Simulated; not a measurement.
# Pa4, LDA with spin-orbit coupling: a self-consistent calculation at fixed positions

Program: an electronic-structure code (development build), plane waves with its own PAW datasets. The cell is a known structure type with other elements put in, at an estimated volume. It was generated, and needn't be a real material.

## Input

Lengths are in Å, energies in eV and positions fractional. Keys for the starting density, mixing and convergence are left out.

```yaml
crystal:
  lattice:
    - [1.639052, 2.838919, 0.0]
    - [-1.639052, 2.838919, 0.0]
    - [0.0, 0.0, 10.61562]
  atoms:
    - { symbol: Pa, position: [0.0, 0.0, 0.0] }
    - { symbol: Pa, position: [0.0, 0.0, 0.5] }
    - { symbol: Pa, position: [0.33333, 0.33334, 0.75] }
    - { symbol: Pa, position: [0.66666, 0.66667, 0.25] }
kpoints:
  mp_grid: { grid: [6, 6, 2], shift: [0.0, 0.0, 0.0] }
magnetization:
  noncollinear: true
  spin_orbit: true
scf:
  occupations: { method: fermi_dirac }
hamiltonian:
  pseudopotentials: { kind: paw_fr }
  xc: lda
basis:
  ecutwfc: 420
```

## Result

- Free energy: -53416.3638 eV per cell, -13354.0909 eV per atom (its zero depends on the PAW datasets)
- Energy extrapolated to zero smearing: -53416.2070 eV per cell
- Valence electrons: 52
- k-points at the start of the run: 14
- Spin: spinor wavefunctions, with every site's spin moment under 0.01 μB

Electrons near each atom are the smooth valence density's integral over a sphere (radii in Å: Pa 1.40). The spheres may overlap, only waves up to 11 Å⁻¹ are summed, and the values aren't ionic charges.

| Atom | Electrons |
|---|---|
| Pa 1 | 9.99 |
| Pa 2 | 9.99 |
| Pa 3 | 9.99 |
| Pa 4 | 9.99 |

Long-wave Fourier components of the smooth valence density, as its integral over the cell times exp(-iG·r), in electrons:

| h k l | d, Å | Re | Im |
|---|---|---|---|
| 0 1 0 | 2.839 | 4.24 | 0.00 |
| 1 0 0 | 2.839 | 4.24 | 0.00 |
| 1 1 0 | 2.839 | 4.24 | 0.00 |
| 0 1 1 | 2.743 | 6.79 | 0.00 |
| 0 1 -1 | 2.743 | -6.79 | 0.00 |
| 1 0 1 | 2.743 | 6.79 | 0.00 |
| 1 0 -1 | 2.743 | -6.79 | 0.00 |
| 1 1 1 | 2.743 | -6.79 | 0.00 |
| 1 1 -1 | 2.743 | 6.79 | 0.00 |
| 0 0 4 | 2.654 | 14.5 | 0.00 |
| 0 1 2 | 2.503 | 9.46 | 0.00 |
| 0 1 -2 | 2.503 | 9.46 | 0.00 |
| 1 0 2 | 2.503 | 9.46 | 0.00 |
| 1 0 -2 | 2.503 | 9.46 | 0.00 |

This state isn't known to be the ground state.
